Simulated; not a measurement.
# Ba2B4Hg2Sb2, a composed functional: a self-consistent calculation at fixed positions

Program: an electronic-structure code (development build), plane waves with its own PAW datasets. The cell is a known structure type with other elements put in, then strained and with its atoms displaced. It was generated, and needn't be a real material.

## Input

Lengths are in Å, energies in eV and positions fractional. Keys for the starting density, mixing and convergence are left out.

```yaml
crystal:
  lattice:
    - [5.872379, -0.026246, -0.00571]
    - [2.964893, -6.375639, 0.040877]
    - [0.005383, 0.037699, -5.509432]
  atoms:
    - { symbol: Ba, position: [0.887597, 0.235794, 0.701207] }
    - { symbol: Ba, position: [0.133656, 0.730276, 0.237607] }
    - { symbol: B, position: [0.311629, 0.987508, 0.029175] }
    - { symbol: B, position: [0.732974, 0.954975, 0.485254] }
    - { symbol: B, position: [0.758979, 0.98105, 0.977331] }
    - { symbol: B, position: [0.251907, 0.004876, 0.492554] }
    - { symbol: Hg, position: [0.22372, 0.53538, 0.770669] }
    - { symbol: Hg, position: [0.736307, 0.471102, 0.196657] }
    - { symbol: Sb, position: [0.575536, 0.853378, 0.773579] }
    - { symbol: Sb, position: [0.438564, 0.164011, 0.240981] }
kpoints:
  mp_grid: { grid: [4, 3, 3], shift: [0.5, 0.0, 0.5] }
magnetization:
  spin_polarized: false
scf:
  occupations: { method: fermi_dirac }
  lower_state_search: "off"
hamiltonian:
  pseudopotentials: { kind: paw }
  xc: { exchange: pbe, correlation: none }
basis:
  ecutwfc: 420
```

## Result

- Free energy: -52501.9607 eV per cell, -5250.1961 eV per atom (its zero depends on the PAW datasets)
- Energy extrapolated to zero smearing: -52501.8691 eV per cell
- Valence electrons: 102
- k-points at the start of the run: 18
- Spin: not polarised

Electrons near each atom are the smooth valence density's integral over a sphere (radii in Å: Ba 1.40, B 1.15, Hg 1.40, Sb 1.40). The spheres may overlap, only waves up to 11 Å⁻¹ are summed, and the values aren't ionic charges.

| Atom | Electrons |
|---|---|
| Ba 1 | 7.59 |
| Ba 2 | 7.62 |
| B 3 | 2.99 |
| B 4 | 2.80 |
| B 5 | 2.87 |
| B 6 | 2.68 |
| Hg 7 | 18.63 |
| Hg 8 | 18.63 |
| Sb 9 | 13.74 |
| Sb 10 | 13.53 |

Long-wave Fourier components of the smooth valence density, as its integral over the cell times exp(-iG·r), in electrons:

| h k l | d, Å | Re | Im |
|---|---|---|---|
| 0 1 0 | 6.362 | -10.4 | 1.05 |
| 0 0 1 | 5.509 | 8.84 | -0.10 |
| 1 1 0 | 5.350 | -7.88 | 3.01 |
| 1 0 0 | 5.314 | -12.2 | 0.62 |
| 0 1 -1 | 4.193 | 7.66 | 1.07 |
| 0 1 1 | 4.137 | -19.2 | 3.38 |
| 1 1 -1 | 3.846 | 9.49 | 2.03 |
| 1 0 1 | 3.839 | 8.97 | 6.87 |
| 1 1 1 | 3.831 | -11.9 | -5.11 |
| 1 0 -1 | 3.810 | -15.6 | -2.20 |
| 1 2 0 | 3.453 | -18.9 | -1.95 |
| 1 -1 0 | 3.424 | -15.6 | 0.11 |
| 0 2 0 | 3.181 | 15.6 | -0.47 |
| 1 2 -1 | 2.939 | -44.8 | 2.63 |

This state isn't known to be the ground state.
